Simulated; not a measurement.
# Ir3Zr, PBE: a self-consistent calculation at fixed positions

Program: an electronic-structure code (development build), plane waves with its own PAW datasets. The cell is strained, with displaced atoms. It was generated, and needn't be a real material.

## Input

Lengths are in Å, energies in eV and positions fractional. Keys for the starting density, mixing and convergence are left out.

```yaml
crystal:
  lattice:
    - [3.95845, -0.002924, 0.00393]
    - [-0.002924, 3.915758, 0.002437]
    - [0.00393, 0.002437, 3.933214]
  atoms:
    - { symbol: Ir, position: [0.996008, 0.497677, 0.510101] }
    - { symbol: Ir, position: [0.497885, 0.987987, 0.49375] }
    - { symbol: Ir, position: [0.496506, 0.505182, 0.98729] }
    - { symbol: Zr, position: [0.991505, 0.994313, 0.990473] }
kpoints:
  mp_grid: { grid: [5, 5, 5], shift: [0.5, 0.0, 0.5] }
magnetization:
  spin_polarized: false
scf:
  occupations: { method: methfessel_paxton, width: 0.0118 }
  lower_state_search: "off"
hamiltonian:
  pseudopotentials: { kind: paw }
  xc: pbe
basis:
  ecutwfc: 420
```

## Result

- Free energy: -39992.5933 eV per cell, -9998.1483 eV per atom (its zero depends on the PAW datasets)
- Energy extrapolated to zero smearing: -39992.5933 eV per cell
- Valence electrons: 63
- k-points at the start of the run: 63
- Spin: not polarised

Electrons near each atom are the smooth valence density's integral over a sphere (radii in Å: Ir 1.40, Zr 1.40). The spheres may overlap, only waves up to 11 Å⁻¹ are summed, and the values aren't ionic charges.

| Atom | Electrons |
|---|---|
| Ir 1 | 16.17 |
| Ir 2 | 16.17 |
| Ir 3 | 16.17 |
| Zr 4 | 10.45 |

Long-wave Fourier components of the smooth valence density, as its integral over the cell times exp(-iG·r), in electrons:

| h k l | d, Å | Re | Im |
|---|---|---|---|
| 1 0 0 | 3.958 | -4.56 | 0.30 |
| 0 0 1 | 3.933 | -4.56 | 1.76 |
| 0 1 0 | 3.916 | -4.56 | 1.43 |
| 1 0 1 | 2.793 | -3.80 | 0.53 |
| 1 0 -1 | 2.787 | -3.75 | -0.57 |
| 1 -1 0 | 2.786 | -3.79 | 1.08 |
| 1 1 0 | 2.782 | -3.77 | -0.79 |
| 0 1 1 | 2.777 | -3.75 | -1.41 |
| 0 1 -1 | 2.773 | -3.75 | 1.29 |
| 1 -1 1 | 2.274 | 24.9 | 0.71 |
| 1 1 1 | 2.274 | 24.9 | 1.80 |
| 1 -1 -1 | 2.273 | 24.9 | -0.54 |
| 1 1 -1 | 2.269 | 24.8 | 0.55 |
| 2 0 0 | 1.979 | 19.7 | 0.99 |

This state isn't known to be the ground state.
